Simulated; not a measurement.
# O4Ag4, r2SCAN: a self-consistent calculation at fixed positions

Program: an electronic-structure code (development build), plane waves with its own PAW datasets. The cell matches entry 1509688 of the Crystallography Open Database, at 0.992 times its volume per atom.

## Input

Lengths are in Å, energies in eV and positions fractional. Keys for the starting density, mixing and convergence are left out.

```yaml
crystal:
  lattice:
    - [5.836226, 0.0, 0.0]
    - [0.0, 3.458231, 0.0]
    - [-1.65948, 0.0, 5.211463]
  atoms:
    - { symbol: O, position: [0.2949, 0.347, 0.2187] }
    - { symbol: O, position: [0.7051, 0.847, 0.2813] }
    - { symbol: O, position: [0.7051, 0.653, 0.7813] }
    - { symbol: O, position: [0.2949, 0.153, 0.7187] }
    - { symbol: Ag, position: [0.0, 0.0, 0.0] }
    - { symbol: Ag, position: [0.0, 0.5, 0.5] }
    - { symbol: Ag, position: [0.5, 0.0, 0.5] }
    - { symbol: Ag, position: [0.5, 0.5, 0.0] }
kpoints:
  mp_grid: { grid: [3, 5, 4], shift: [0.5, 0.0, 0.5] }
magnetization:
  spin_polarized: false
scf:
  occupations: { method: fermi_dirac, width: 0.0656 }
  lower_state_search: "off"
hamiltonian:
  pseudopotentials: { kind: paw }
  xc: r2scan
basis:
  ecutwfc: 500
```

## Result

- Free energy: -32680.9129 eV per cell, -4085.1141 eV per atom (its zero depends on the PAW datasets)
- Energy extrapolated to zero smearing: -32680.9086 eV per cell
- Valence electrons: 100
- k-points at the start of the run: 18
- Spin: not polarised

Electrons near each atom are the smooth valence density's integral over a sphere (radii in Å: O 0.95, Ag 1.40). The spheres may overlap, only waves up to 11 Å⁻¹ are summed, and the values aren't ionic charges.

| Atom | Electrons |
|---|---|
| O 1 | 5.63 |
| O 2 | 5.63 |
| O 3 | 5.63 |
| O 4 | 5.63 |
| Ag 5 | 18.00 |
| Ag 6 | 18.00 |
| Ag 7 | 18.46 |
| Ag 8 | 18.46 |

Long-wave Fourier components of the smooth valence density, as its integral over the cell times exp(-iG·r), in electrons:

| h k l | d, Å | Re | Im |
|---|---|---|---|
| 1 0 0 | 5.561 | -5.97 | 0.00 |
| 1 1 0 | 2.937 | -13.6 | 0.00 |
| 1 -1 0 | 2.937 | 13.6 | 0.00 |
| 0 1 1 | 2.881 | -1.56 | 0.00 |
| 0 1 -1 | 2.881 | -1.56 | 0.00 |
| 2 0 0 | 2.780 | 33.3 | 0.00 |
| 1 1 -1 | 2.754 | 38.6 | 0.00 |
| 1 -1 -1 | 2.754 | 38.6 | 0.00 |
| 1 0 -2 | 2.695 | 10.4 | 0.00 |
| 0 0 2 | 2.606 | 30.2 | 0.00 |
| 1 1 1 | 2.399 | 50.2 | 0.00 |
| 1 -1 1 | 2.399 | 50.2 | 0.00 |
| 2 0 -2 | 2.277 | 47.7 | 0.00 |
| 2 1 -1 | 2.193 | 5.42 | 0.00 |

This state isn't known to be the ground state.
